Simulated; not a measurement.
# B3BiO6, PBE: a self-consistent calculation at fixed positions

Program: an electronic-structure code (development build), plane waves with its own PAW datasets. The cell is strained, with displaced atoms. It was generated, and needn't be a real material.

## Input

Lengths are in Å, energies in eV and positions fractional. Keys for the starting density, mixing and convergence are left out.

```yaml
crystal:
  lattice:
    - [3.540158, 2.515707, 0.019126]
    - [3.457578, -2.398013, 0.046304]
    - [1.665568, 0.063097, -6.220155]
  atoms:
    - { symbol: B, position: [0.72271, 0.278065, 0.506588] }
    - { symbol: B, position: [0.320449, 0.201638, 0.30586] }
    - { symbol: B, position: [0.807011, 0.688269, 0.690853] }
    - { symbol: Bi, position: [0.977525, 0.005191, 0.998112] }
    - { symbol: O, position: [0.414625, 0.309737, 0.445415] }
    - { symbol: O, position: [0.706732, 0.60186, 0.546377] }
    - { symbol: O, position: [0.51464, 0.090319, 0.119114] }
    - { symbol: O, position: [0.899963, 0.517899, 0.882902] }
    - { symbol: O, position: [0.793309, 0.033068, 0.677689] }
    - { symbol: O, position: [0.970635, 0.204778, 0.311399] }
kpoints:
  mp_grid: { grid: [5, 5, 3], shift: [0.0, 0.5, 0.5] }
magnetization:
  spin_polarized: false
scf:
  occupations: { method: fermi_dirac, width: 0.134 }
  lower_state_search: "off"
hamiltonian:
  pseudopotentials: { kind: paw }
  xc: pbe
basis:
  ecutwfc: 420
```

## Result

- Free energy: -16274.1292 eV per cell, -1627.4129 eV per atom (its zero depends on the PAW datasets)
- Energy extrapolated to zero smearing: -16274.1292 eV per cell
- Valence electrons: 60
- k-points at the start of the run: 38
- Spin: not polarised

Electrons near each atom are the smooth valence density's integral over a sphere (radii in Å: B 1.15, Bi 1.40, O 0.95). The spheres may overlap, only waves up to 11 Å⁻¹ are summed, and the values aren't ionic charges.

| Atom | Electrons |
|---|---|
| B 1 | 5.77 |
| B 2 | 5.32 |
| B 3 | 5.74 |
| Bi 4 | 13.02 |
| O 5 | 6.12 |
| O 6 | 6.15 |
| O 7 | 5.97 |
| O 8 | 5.93 |
| O 9 | 6.09 |
| O 10 | 5.93 |

Long-wave Fourier components of the smooth valence density, as the integral over the cell of the density times exp(-iG·r), in electrons:

| h k l | d, Å | Re | Im |
|---|---|---|---|
| 0 0 1 | 6.235 | 1.44 | -0.28 |
| 1 0 0 | 4.034 | 9.13 | 14.8 |
| 0 1 0 | 3.921 | 9.06 | -11.8 |
| 1 0 1 | 3.660 | 1.73 | 2.63 |
| 0 1 1 | 3.542 | 1.16 | -1.09 |
| 1 1 0 | 3.387 | 1.18 | 1.87 |
| 1 1 1 | 3.347 | 1.89 | 0.50 |
| 1 0 -1 | 3.166 | 19.6 | -6.84 |
| 0 1 -1 | 3.134 | 20.3 | 7.18 |
| 0 0 2 | 3.118 | 9.70 | 0.02 |
| 1 1 -1 | 2.707 | 3.11 | 0.97 |
| 1 0 2 | 2.680 | 4.89 | 8.26 |
| 1 1 2 | 2.646 | 9.32 | 0.96 |
| 0 1 2 | 2.619 | 3.54 | -7.08 |

This state isn't known to be the ground state.
